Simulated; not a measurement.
# Pb3O8V2, PBE: a self-consistent calculation at fixed positions

Program: an electronic-structure code (development build), plane waves with its own PAW datasets. The cell is strained, with displaced atoms. It was generated, and needn't be a real material.

## Input

Lengths are in Å, energies in eV and positions fractional. Keys for the starting density, mixing and convergence are left out.

```yaml
crystal:
  lattice:
    - [7.60276472, -0.00819036, 0.02551476]
    - [5.27256081, 5.54430469, -0.03583009]
    - [5.29279044, 2.21973838, 4.93022677]
  atoms:
    - { symbol: Pb, position: [0.00831124, 0.99284125, 0.99184387] }
    - { symbol: O, position: [0.32010406, 0.34777608, 0.33681317] }
    - { symbol: O, position: [0.6633616, 0.6729377, 0.66065313] }
    - { symbol: O, position: [0.27408613, 0.29379389, 0.75163736] }
    - { symbol: O, position: [0.75930538, 0.25939569, 0.28704886] }
    - { symbol: O, position: [0.27347187, 0.74093785, 0.27934122] }
    - { symbol: O, position: [0.70372446, 0.72271477, 0.25936175] }
    - { symbol: O, position: [0.70413705, 0.2550897, 0.73069984] }
    - { symbol: O, position: [0.24786533, 0.70747477, 0.72127134] }
    - { symbol: Pb, position: [0.21413468, 0.19635452, 0.21414699] }
    - { symbol: Pb, position: [0.79975541, 0.78770653, 0.77999869] }
    - { symbol: V, position: [0.40716338, 0.42193329, 0.39705432] }
    - { symbol: V, position: [0.598187, 0.59008236, 0.5882771] }
kpoints:
  mp_grid: { grid: [4, 4, 4], shift: [0.0, 0.0, 0.5] }
magnetization:
  spin_polarized: false
scf:
  occupations: { method: fermi_dirac }
  lower_state_search: "off"
hamiltonian:
  pseudopotentials: { kind: paw }
  xc: pbe
basis:
  ecutwfc: 420
```

## Result

- Free energy: -46085.2449 eV per cell, -3545.0188 eV per atom (its zero depends on the PAW datasets)
- Energy extrapolated to zero smearing: -46085.2449 eV per cell
- Valence electrons: 116
- k-points at the start of the run: 32
- Spin: not polarised

Electrons near each atom are the smooth valence density's integral over a sphere (radii in Å: Pb 1.40, O 0.95, V 1.40). The spheres may overlap, only waves up to 11 Å⁻¹ are summed, and the values aren't ionic charges.

| Atom | Electrons |
|---|---|
| Pb 1 | 11.65 |
| O 2 | 5.94 |
| O 3 | 5.96 |
| O 4 | 5.63 |
| O 5 | 5.63 |
| O 6 | 5.76 |
| O 7 | 5.73 |
| O 8 | 5.67 |
| O 9 | 5.63 |
| Pb 10 | 11.65 |
| Pb 11 | 11.67 |
| V 12 | 15.83 |
| V 13 | 15.97 |

Long-wave Fourier components of the smooth valence density, as its integral over the cell times exp(-iG·r), in electrons:

| h k l | d, Å | Re | Im |
|---|---|---|---|
| 1 1 1 | 6.786 | -2.46 | -0.34 |
| 0 1 0 | 5.077 | -12.1 | 1.73 |
| 1 0 0 | 4.979 | -10.8 | -1.12 |
| 0 0 1 | 4.934 | -12.5 | -0.05 |
| 1 0 1 | 4.642 | 5.28 | -0.20 |
| 0 1 1 | 4.582 | 7.47 | -1.81 |
| 1 1 0 | 4.569 | 7.73 | 1.01 |
| 1 2 1 | 3.661 | -6.46 | 2.20 |
| 2 1 1 | 3.616 | -7.36 | -1.34 |
| 1 1 2 | 3.587 | -7.42 | -0.15 |
| 2 2 2 | 3.393 | -20.5 | -0.45 |
| 2 1 2 | 3.203 | 29.9 | 0.81 |
| 2 2 1 | 3.192 | 32.3 | -1.44 |
| 1 2 2 | 3.189 | 32.2 | 4.01 |

This state isn't known to be the ground state.
